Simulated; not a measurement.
# Ce4Si4Os4, r2SCAN: a self-consistent calculation at fixed positions

Program: an electronic-structure code (development build), plane waves with its own PAW datasets. The cell is a slab in vacuum. It was generated, and needn't be a real material.

## Input

Lengths are in Å, energies in eV and positions fractional. Keys for the starting density, mixing and convergence are left out.

```yaml
crystal:
  lattice:
    - [6.052463, 0.0, 0.0]
    - [-0.028966, 7.094118, 0.0]
    - [0.0, 0.0, 21.72035129]
  atoms:
    - { symbol: Ce, position: [0.883425, 0.697924, 0.46374075] }
    - { symbol: Ce, position: [0.360795, 0.678345, 0.59949373] }
    - { symbol: Ce, position: [0.389034, 0.327528, 0.46519521] }
    - { symbol: Ce, position: [0.894631, 0.329825, 0.59815734] }
    - { symbol: Si, position: [0.891378, 0.158469, 0.45947062] }
    - { symbol: Si, position: [0.386524, 0.172415, 0.60866195] }
    - { symbol: Si, position: [0.368813, 0.812352, 0.46280745] }
    - { symbol: Si, position: [0.881621, 0.82895, 0.6023109] }
    - { symbol: Os, position: [0.127376, 0.005331, 0.39133805] }
    - { symbol: Os, position: [0.61813, 0.987784, 0.53311419] }
    - { symbol: Os, position: [0.629924, 0.000653, 0.39731985] }
    - { symbol: Os, position: [0.121886, 0.991984, 0.53375945] }
kpoints:
  mp_grid: { grid: [3, 3, 1], shift: [0.5, 0.5, 0.0] }
magnetization:
  spin_polarized: false
scf:
  occupations: { method: fermi_dirac }
  lower_state_search: standard
hamiltonian:
  pseudopotentials: { kind: paw }
  xc: r2scan
efield:
  axis: 3
  dipole_correction: true
  amplitude: -0.197
basis:
  ecutwfc: 500
```

## Result

- Free energy: -74501.9076 eV per cell, -6208.4923 eV per atom (its zero depends on the PAW datasets)
- Energy extrapolated to zero smearing: -74501.4443 eV per cell
- Valence electrons: 128
- k-points at the start of the run: 5
- Spin: not polarised

Electrons near each atom are the smooth valence density's integral over a sphere (radii in Å: Ce 1.40, Si 1.40, Os 1.40). The spheres may overlap, only waves up to 11 Å⁻¹ are summed, and the values aren't ionic charges.

| Atom | Electrons |
|---|---|
| Ce 1 | 9.36 |
| Ce 2 | 9.29 |
| Ce 3 | 9.25 |
| Ce 4 | 9.24 |
| Si 5 | 3.87 |
| Si 6 | 3.17 |
| Si 7 | 3.65 |
| Si 8 | 3.40 |
| Os 9 | 14.71 |
| Os 10 | 14.94 |
| Os 11 | 14.74 |
| Os 12 | 15.03 |

Long-wave Fourier components of the smooth valence density, as its integral over the cell times exp(-iG·r), in electrons:

| h k l | d, Å | Re | Im |
|---|---|---|---|
| 0 0 1 | 21.720 | -112 | -1.45 |
| 0 0 2 | 10.860 | 70.6 | 2.08 |
| 0 0 3 | 7.240 | -23.9 | -0.81 |
| 0 1 0 | 7.094 | 47.0 | 2.41 |
| 0 1 1 | 6.744 | -41.5 | -16.3 |
| 0 1 -1 | 6.744 | -40.4 | 11.4 |
| 1 0 0 | 6.052 | 1.32 | -1.49 |
| 0 1 2 | 5.939 | 26.6 | 21.3 |
| 0 1 -2 | 5.939 | 24.6 | -16.5 |
| 1 0 1 | 5.830 | -0.01 | 1.04 |
| 1 0 -1 | 5.830 | -1.73 | 0.87 |
| 0 0 4 | 5.430 | -10.0 | -2.86 |
| 1 0 2 | 5.287 | -1.73 | -0.25 |
| 1 0 -2 | 5.287 | 1.33 | 0.71 |

This state isn't known to be the ground state.
